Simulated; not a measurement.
# Na6Mo2O6N2, PBE: a self-consistent calculation at fixed positions

Program: an electronic-structure code (development build), plane waves with its own PAW datasets. The cell matches entry 1533541 of the Crystallography Open Database, at 0.974 times its volume per atom.

## Input

Lengths are in Å, energies in eV and positions fractional. Keys for the starting density, mixing and convergence are left out.

```yaml
crystal:
  lattice:
    - [7.18375, 0.0, 0.0]
    - [0.0, 6.195852, 0.0]
    - [0.0, 0.0, 5.589928]
  atoms:
    - { symbol: Na, position: [0.244, 0.3277, 0.984] }
    - { symbol: Na, position: [0.256, 0.6723, 0.484] }
    - { symbol: Na, position: [0.756, 0.3277, 0.984] }
    - { symbol: Na, position: [0.744, 0.6723, 0.484] }
    - { symbol: Mo, position: [0.0, 0.8257, 0.0] }
    - { symbol: Mo, position: [0.5, 0.1743, 0.5] }
    - { symbol: O, position: [0.2056, 0.6902, 0.8975] }
    - { symbol: O, position: [0.2944, 0.3098, 0.3975] }
    - { symbol: O, position: [0.7944, 0.6902, 0.8975] }
    - { symbol: O, position: [0.7056, 0.3098, 0.3975] }
    - { symbol: Na, position: [0.5, 0.8386, 0.981] }
    - { symbol: Na, position: [0.0, 0.1614, 0.481] }
    - { symbol: "N", position: [0.5, 0.173, 0.8194] }
    - { symbol: "N", position: [0.0, 0.827, 0.3194] }
    - { symbol: O, position: [0.0, 0.101, 0.8975] }
    - { symbol: O, position: [0.5, 0.899, 0.3975] }
kpoints:
  mp_grid: { grid: [3, 3, 3], shift: [0.0, 0.0, 0.5] }
magnetization:
  spin_polarized: false
scf:
  occupations: { method: fermi_dirac }
  lower_state_search: "off"
hamiltonian:
  pseudopotentials: { kind: paw }
  xc: pbe
basis:
  ecutwfc: 420
```

## Result

- Free energy: -23013.2848 eV per cell, -1438.3303 eV per atom (its zero depends on the PAW datasets)
- Energy extrapolated to zero smearing: -23013.2848 eV per cell
- Valence electrons: 128
- k-points at the start of the run: 8
- Spin: not polarised

Electrons near each atom are the smooth valence density's integral over a sphere (radii in Å: Na 1.40, Mo 1.40, O 0.95, N 1.02). The spheres may overlap, only waves up to 11 Å⁻¹ are summed, and the values aren't ionic charges.

| Atom | Electrons |
|---|---|
| Na 1 | 8.45 |
| Na 2 | 8.45 |
| Na 3 | 8.45 |
| Na 4 | 8.45 |
| Mo 5 | 14.29 |
| Mo 6 | 14.29 |
| O 7 | 5.75 |
| O 8 | 5.75 |
| O 9 | 5.75 |
| O 10 | 5.75 |
| Na 11 | 8.42 |
| Na 12 | 8.42 |
| N 13 | 4.96 |
| N 14 | 4.96 |
| O 15 | 5.75 |
| O 16 | 5.75 |

Long-wave Fourier components of the smooth valence density, as its integral over the cell times exp(-iG·r), in electrons:

| h k l | d, Å | Re | Im |
|---|---|---|---|
| 0 1 0 | 6.196 | 9.42 | 0.00 |
| 1 1 0 | 4.692 | 0.00 | 11.7 |
| 1 -1 0 | 4.692 | 0.00 | -11.7 |
| 1 0 1 | 4.412 | 15.9 | 0.28 |
| 1 0 -1 | 4.412 | 15.9 | -0.28 |
| 0 1 1 | 4.150 | 0.08 | 11.1 |
| 0 1 -1 | 4.150 | -0.08 | 11.1 |
| 1 1 1 | 3.594 | 3.33 | -0.73 |
| 1 1 -1 | 3.594 | 3.33 | 0.73 |
| 1 -1 1 | 3.594 | 3.33 | -0.73 |
| 1 -1 -1 | 3.594 | 3.33 | 0.73 |
| 2 0 0 | 3.592 | 4.35 | 0.00 |
| 2 1 0 | 3.107 | 43.8 | 0.00 |
| 2 -1 0 | 3.107 | 43.8 | 0.00 |

This state isn't known to be the ground state.
